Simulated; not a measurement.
# Ge2BLi3, a composed functional: a self-consistent calculation at fixed positions

Program: an electronic-structure code (development build), plane waves with its own PAW datasets. The cell is a crystal's, with a point defect. It was generated, and needn't be a real material.

## Input

Lengths are in Å, energies in eV and positions fractional. Keys for the starting density, mixing and convergence are left out.

```yaml
crystal:
  lattice:
    - [4.35263, -0.06745, -0.09508]
    - [-2.234728, 4.009599, 0.054773]
    - [-2.32596, 1.370451, 6.343357]
  atoms:
    - { symbol: Ge, position: [0.425769, 0.589597, 0.218995] }
    - { symbol: Ge, position: [0.271847, 0.740748, 0.805529] }
    - { symbol: B, position: [0.131078, 0.890157, 0.381168] }
    - { symbol: Li, position: [0.841361, 0.135246, 0.51341] }
    - { symbol: Li, position: [0.735631, 0.306432, 0.109015] }
    - { symbol: Li, position: [0.986947, 0.985043, 0.993275] }
kpoints:
  mp_grid: { grid: [3, 3, 2], shift: [0, 0, 0] }
magnetization:
  spin_polarized: false
scf:
  occupations: { method: fermi_dirac, width: 0.0213 }
hamiltonian:
  pseudopotentials: { kind: paw }
  xc:
    exchange: pbe
    correlation: pbe
    exx: { coeff: 0.147, omega: 0.114 }
basis:
  ecutwfc: 420
```

## Result

The hybrid ran on the mesh above. Its free energy and density were then corrected to a 5×5×3 mesh, by adding the change that a PBE run showed between the two meshes.

- Free energy: -9358.8127 eV per cell, -1559.8021 eV per atom (its zero depends on the PAW datasets)
- Valence electrons: 40
- k-points at the start of the run: 10
- Spin: not polarised

Electrons near each atom are the smooth valence density's integral over a sphere (radii in Å: Ge 1.40, B 1.15, Li 1.40). The spheres may overlap, only waves up to 11 Å⁻¹ are summed, and the values aren't ionic charges.

| Atom | Electrons |
|---|---|
| Ge 1 | 12.74 |
| Ge 2 | 12.66 |
| B 3 | 2.16 |
| Li 4 | 2.51 |
| Li 5 | 2.75 |
| Li 6 | 2.75 |

Long-wave Fourier components of the smooth valence density, as its integral over the cell times exp(-iG·r), in electrons:

| h k l | d, Å | Re | Im |
|---|---|---|---|
| 0 0 1 | 6.289 | 6.94 | -3.44 |
| 0 1 0 | 3.887 | -5.75 | 14.7 |
| 1 -1 -1 | 3.815 | -6.68 | 15.5 |
| 1 0 0 | 3.670 | -6.90 | -12.7 |
| 0 1 1 | 3.666 | -7.57 | 12.2 |
| 1 0 -1 | 3.542 | -7.72 | -10.9 |
| 1 -1 0 | 3.528 | -5.09 | 10.4 |
| 0 0 2 | 3.144 | -12.6 | 1.98 |
| 1 -1 -2 | 3.048 | 0.92 | -1.54 |
| 0 1 -1 | 3.035 | 2.04 | -3.44 |
| 1 0 1 | 2.894 | 3.02 | 3.37 |
| 0 1 2 | 2.740 | 3.89 | -8.80 |
| 1 0 -2 | 2.715 | 4.21 | 9.34 |
| 1 -1 1 | 2.649 | 3.50 | -11.1 |

This state isn't known to be the ground state.
